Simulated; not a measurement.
# Ni6B, a composed functional: a self-consistent calculation at fixed positions

Program: an electronic-structure code (development build), plane waves with its own PAW datasets. The system is an isolated atom, molecule or cluster in a periodic box.

## Input

Lengths are in Å, energies in eV and positions fractional. Keys for the starting density, mixing and convergence are left out.

```yaml
crystal:
  lattice:
    - [12.547974, 0.0, 0.0]
    - [0.0, 13.642548, 0.0]
    - [0.0, 0.0, 13.280137]
  atoms:
    - { symbol: Ni, position: [0.603787011, 0.581279485, 0.535810278] }
    - { symbol: Ni, position: [0.431593723, 0.635576127, 0.471271964] }
    - { symbol: Ni, position: [0.396212989, 0.450917165, 0.374368892] }
    - { symbol: Ni, position: [0.570426895, 0.399477598, 0.435747549] }
    - { symbol: B, position: [0.477750642, 0.497440604, 0.497626835] }
    - { symbol: Ni, position: [0.448097686, 0.553200212, 0.625631108] }
    - { symbol: Ni, position: [0.412620581, 0.364423873, 0.528744466] }
kpoints:
  mp_grid: { grid: [1, 1, 1], shift: [0.0, 0.0, 0.0] }
magnetization:
  spin_polarized: false
scf:
  occupations: { method: gaussian, width: 0.036 }
  lower_state_search: "off"
hamiltonian:
  pseudopotentials: { kind: paw }
  xc: { exchange: r2scan, correlation: pbesol }
basis:
  ecutwfc: 500
```

## Result

- Free energy: -35238.4998 eV per cell, -5034.0714 eV per atom (its zero depends on the PAW datasets)
- Energy extrapolated to zero smearing: -35238.4856 eV per cell
- Valence electrons: 111
- k-points at the start of the run: 1
- Spin: not polarised

Electrons near each atom are the smooth valence density's integral over a sphere (radii in Å: Ni 1.38, B 1.15). The spheres may overlap, only waves up to 11 Å⁻¹ are summed, and the values aren't ionic charges.

| Atom | Electrons |
|---|---|
| Ni 1 | 17.39 |
| Ni 2 | 17.39 |
| Ni 3 | 17.36 |
| Ni 4 | 17.43 |
| B 5 | 3.21 |
| Ni 6 | 17.52 |
| Ni 7 | 17.37 |

Long-wave Fourier components of the smooth valence density, as its integral over the cell times exp(-iG·r), in electrons:

| h k l | d, Å | Re | Im |
|---|---|---|---|
| 0 1 0 | 13.643 | -89.6 | -1.41 |
| 0 0 1 | 13.280 | -96.3 | -3.04 |
| 1 0 0 | 12.548 | -94.9 | -15.0 |
| 0 1 1 | 9.516 | 67.4 | 3.18 |
| 0 1 -1 | 9.516 | 85.7 | -1.37 |
| 1 1 0 | 9.236 | 73.0 | 11.9 |
| 1 -1 0 | 9.236 | 80.1 | 10.6 |
| 1 0 1 | 9.121 | 79.6 | 12.2 |
| 1 0 -1 | 9.121 | 85.0 | 9.29 |
| 1 1 1 | 7.582 | -51.4 | -9.77 |
| 1 1 -1 | 7.582 | -72.7 | -5.50 |
| 1 -1 1 | 7.582 | -73.6 | -6.23 |
| 1 -1 -1 | 7.582 | -63.7 | -7.44 |
| 0 2 0 | 6.821 | 39.3 | 1.09 |

This state isn't known to be the ground state.
